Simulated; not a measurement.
# Rh2Si4, a composed functional: a self-consistent calculation at fixed positions

Program: an electronic-structure code (development build), plane waves with its own PAW datasets. The cell is a known structure type with other elements put in, at an estimated volume. It was generated, and needn't be a real material.

## Input

Lengths are in Å, energies in eV and positions fractional. Keys for the starting density, mixing and convergence are left out.

```yaml
crystal:
  lattice:
    - [5.99071552, 0.0, 0.0]
    - [0.0, 5.58662982, 0.0]
    - [0.0, 0.0, 2.81699916]
  atoms:
    - { symbol: Rh, position: [0.0, 0.0, 0.0] }
    - { symbol: Rh, position: [0.5, 0.5, 0.5] }
    - { symbol: Si, position: [0.625, 0.17, 0.0] }
    - { symbol: Si, position: [0.375, 0.83, 0.0] }
    - { symbol: Si, position: [0.125, 0.33, 0.5] }
    - { symbol: Si, position: [0.875, 0.67, 0.5] }
kpoints:
  mp_grid: { grid: [3, 3, 6], shift: [0.5, 0.5, 0.5] }
magnetization:
  spin_polarized: false
scf:
  occupations: { method: fermi_dirac }
  lower_state_search: "off"
hamiltonian:
  pseudopotentials: { kind: paw }
  xc: { exchange: r2scan, correlation: pbesol }
basis:
  ecutwfc: 500
```

## Result

- Free energy: -15413.2653 eV per cell, -2568.8775 eV per atom (its zero depends on the PAW datasets)
- Energy extrapolated to zero smearing: -15413.2078 eV per cell
- Valence electrons: 50
- k-points at the start of the run: 12
- Spin: not polarised

Electrons near each atom are the smooth valence density's integral over a sphere (radii in Å: Rh 1.40, Si 1.40). The spheres may overlap, only waves up to 11 Å⁻¹ are summed, and the values aren't ionic charges.

| Atom | Electrons |
|---|---|
| Rh 1 | 16.69 |
| Rh 2 | 16.69 |
| Si 3 | 3.51 |
| Si 4 | 3.51 |
| Si 5 | 3.51 |
| Si 6 | 3.51 |

Long-wave Fourier components of the smooth valence density, as its integral over the cell times exp(-iG·r), in electrons:

| h k l | d, Å | Re | Im |
|---|---|---|---|
| 1 1 0 | 4.086 | 23.5 | 0.00 |
| 1 -1 0 | 4.086 | 23.5 | 0.00 |
| 2 0 0 | 2.995 | 21.6 | 0.00 |
| 0 2 0 | 2.793 | 18.4 | 0.00 |
| 2 1 0 | 2.640 | -2.29 | 0.00 |
| 2 -1 0 | 2.640 | 2.29 | 0.00 |
| 1 0 1 | 2.549 | 16.7 | 0.00 |
| 1 0 -1 | 2.549 | 16.7 | 0.00 |
| 1 2 0 | 2.532 | 1.20 | 0.00 |
| 1 -2 0 | 2.532 | -1.20 | 0.00 |
| 0 1 1 | 2.515 | 19.3 | 0.00 |
| 0 1 -1 | 2.515 | 19.3 | 0.00 |
| 1 1 1 | 2.319 | 0.75 | 0.00 |
| 1 1 -1 | 2.319 | 0.75 | 0.00 |

This state isn't known to be the ground state.
